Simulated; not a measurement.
# F2Cu2Tm2Te2, a composed functional: a self-consistent calculation at fixed positions

Program: an electronic-structure code (development build), plane waves with its own PAW datasets. The cell is a known structure type with other elements put in, at an estimated volume. It was generated, and needn't be a real material.

## Input

Lengths are in Å, energies in eV and positions fractional. Keys for the starting density, mixing and convergence are left out.

```yaml
crystal:
  lattice:
    - [4.093034, 0.0, 0.0]
    - [0.0, 4.093034, 0.0]
    - [0.0, 0.0, 8.889067]
  atoms:
    - { symbol: F, position: [0.75, 0.25, 0.0] }
    - { symbol: F, position: [0.25, 0.75, 0.0] }
    - { symbol: Cu, position: [0.75, 0.25, 0.5] }
    - { symbol: Cu, position: [0.25, 0.75, 0.5] }
    - { symbol: Tm, position: [0.25, 0.25, 0.16395] }
    - { symbol: Tm, position: [0.75, 0.75, 0.83605] }
    - { symbol: Te, position: [0.25, 0.25, 0.67113] }
    - { symbol: Te, position: [0.75, 0.75, 0.32887] }
kpoints:
  mp_grid: { grid: [5, 5, 2], shift: [0.5, 0.5, 0.0] }
magnetization:
  spin_polarized: false
scf:
  occupations: { method: fermi_dirac }
  lower_state_search: "off"
hamiltonian:
  pseudopotentials: { kind: paw }
  xc: { exchange: { rpbe: 0.12, pbe: 0.88 }, correlation: pbe }
basis:
  ecutwfc: 420
```

## Result

- Free energy: -54664.7199 eV per cell, -6833.0900 eV per atom (its zero depends on the PAW datasets)
- Energy extrapolated to zero smearing: -54664.3652 eV per cell
- Valence electrons: 130
- k-points at the start of the run: 12
- Spin: not polarised

Electrons near each atom are the smooth valence density's integral over a sphere (radii in Å: F 0.96, Cu 1.40, Tm 1.40, Te 1.40). The spheres may overlap, only waves up to 11 Å⁻¹ are summed, and the values aren't ionic charges.

| Atom | Electrons |
|---|---|
| F 1 | 6.70 |
| F 2 | 6.70 |
| Cu 3 | 18.71 |
| Cu 4 | 18.71 |
| Tm 5 | 20.85 |
| Tm 6 | 20.85 |
| Te 7 | 14.45 |
| Te 8 | 14.45 |

Long-wave Fourier components of the smooth valence density, as its integral over the cell times exp(-iG·r), in electrons:

| h k l | d, Å | Re | Im |
|---|---|---|---|
| 0 0 1 | 8.889 | -14.9 | 0.00 |
| 0 0 2 | 4.444 | 14.6 | 0.00 |
| 0 1 1 | 3.718 | -10.7 | 0.00 |
| 0 1 -1 | 3.718 | 10.7 | 0.00 |
| 1 0 1 | 3.718 | -10.7 | 0.00 |
| 1 0 -1 | 3.718 | 10.7 | 0.00 |
| 0 1 2 | 3.011 | -43.8 | 0.00 |
| 0 1 -2 | 3.011 | 43.8 | 0.00 |
| 1 0 2 | 3.011 | -43.8 | 0.00 |
| 1 0 -2 | 3.011 | 43.8 | 0.00 |
| 0 0 3 | 2.963 | -31.0 | 0.00 |
| 1 1 0 | 2.894 | -9.81 | 0.00 |
| 1 -1 0 | 2.894 | 9.81 | 0.00 |
| 1 1 1 | 2.752 | -24.8 | 0.00 |

This state isn't known to be the ground state.
